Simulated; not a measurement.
# Cu2Dy2, a composed functional: a self-consistent calculation at fixed positions

Program: an electronic-structure code (development build), plane waves with its own PAW datasets. The cell is disordered. It was generated, and needn't be a real material.

## Input

Lengths are in Å, energies in eV and positions fractional. Keys for the starting density, mixing and convergence are left out.

```yaml
crystal:
  lattice:
    - [4.388016, 0.491685, 0.173728]
    - [-0.057884, 4.618238, -0.184529]
    - [-0.580885, 0.109435, 4.628067]
  atoms:
    - { symbol: Cu, position: [0.833639, 0.789923, 0.86752] }
    - { symbol: Cu, position: [0.216132, 0.360637, 0.788928] }
    - { symbol: Dy, position: [0.728511, 0.304756, 0.212071] }
    - { symbol: Dy, position: [0.294008, 0.848166, 0.436048] }
kpoints:
  mp_grid: { grid: [4, 4, 4], shift: [0.0, 0.5, 0.5] }
magnetization:
  spin_polarized: false
scf:
  occupations: { method: fermi_dirac, width: 0.1198 }
  lower_state_search: "off"
hamiltonian:
  pseudopotentials: { kind: paw }
  xc: { exchange: { rpbe: 0.15, slater: 0.85 }, correlation: pbesol }
basis:
  ecutwfc: 420
```

## Result

- Free energy: -33827.8850 eV per cell, -8456.9712 eV per atom (its zero depends on the PAW datasets)
- Energy extrapolated to zero smearing: -33826.9167 eV per cell
- Valence electrons: 78
- k-points at the start of the run: 32
- Spin: not polarised

Electrons near each atom are the smooth valence density's integral over a sphere (radii in Å: Cu 1.40, Dy 1.40). The spheres may overlap, only waves up to 11 Å⁻¹ are summed, and the values aren't ionic charges.

| Atom | Electrons |
|---|---|
| Cu 1 | 18.36 |
| Cu 2 | 18.37 |
| Dy 3 | 17.89 |
| Dy 4 | 17.89 |

Long-wave Fourier components of the smooth valence density, as its integral over the cell times exp(-iG·r), in electrons:

| h k l | d, Å | Re | Im |
|---|---|---|---|
| 0 0 1 | 4.650 | 4.50 | 7.04 |
| 0 1 0 | 4.600 | -2.76 | 1.37 |
| 1 0 0 | 4.383 | 5.49 | -1.42 |
| 1 1 0 | 3.338 | -2.60 | 4.37 |
| 1 0 -1 | 3.327 | -3.76 | 8.48 |
| 0 1 -1 | 3.281 | -0.47 | -0.72 |
| 0 1 1 | 3.259 | -15.5 | -11.2 |
| 1 0 1 | 3.068 | 20.6 | 30.9 |
| 1 -1 0 | 3.031 | -0.24 | -2.56 |
| 1 1 -1 | 2.801 | 5.76 | 50.1 |
| 1 1 1 | 2.630 | -32.3 | -16.9 |
| 1 -1 -1 | 2.601 | 32.3 | -29.2 |
| 1 -1 1 | 2.481 | 3.92 | 32.8 |
| 0 0 2 | 2.325 | -14.3 | 21.1 |

This state isn't known to be the ground state.
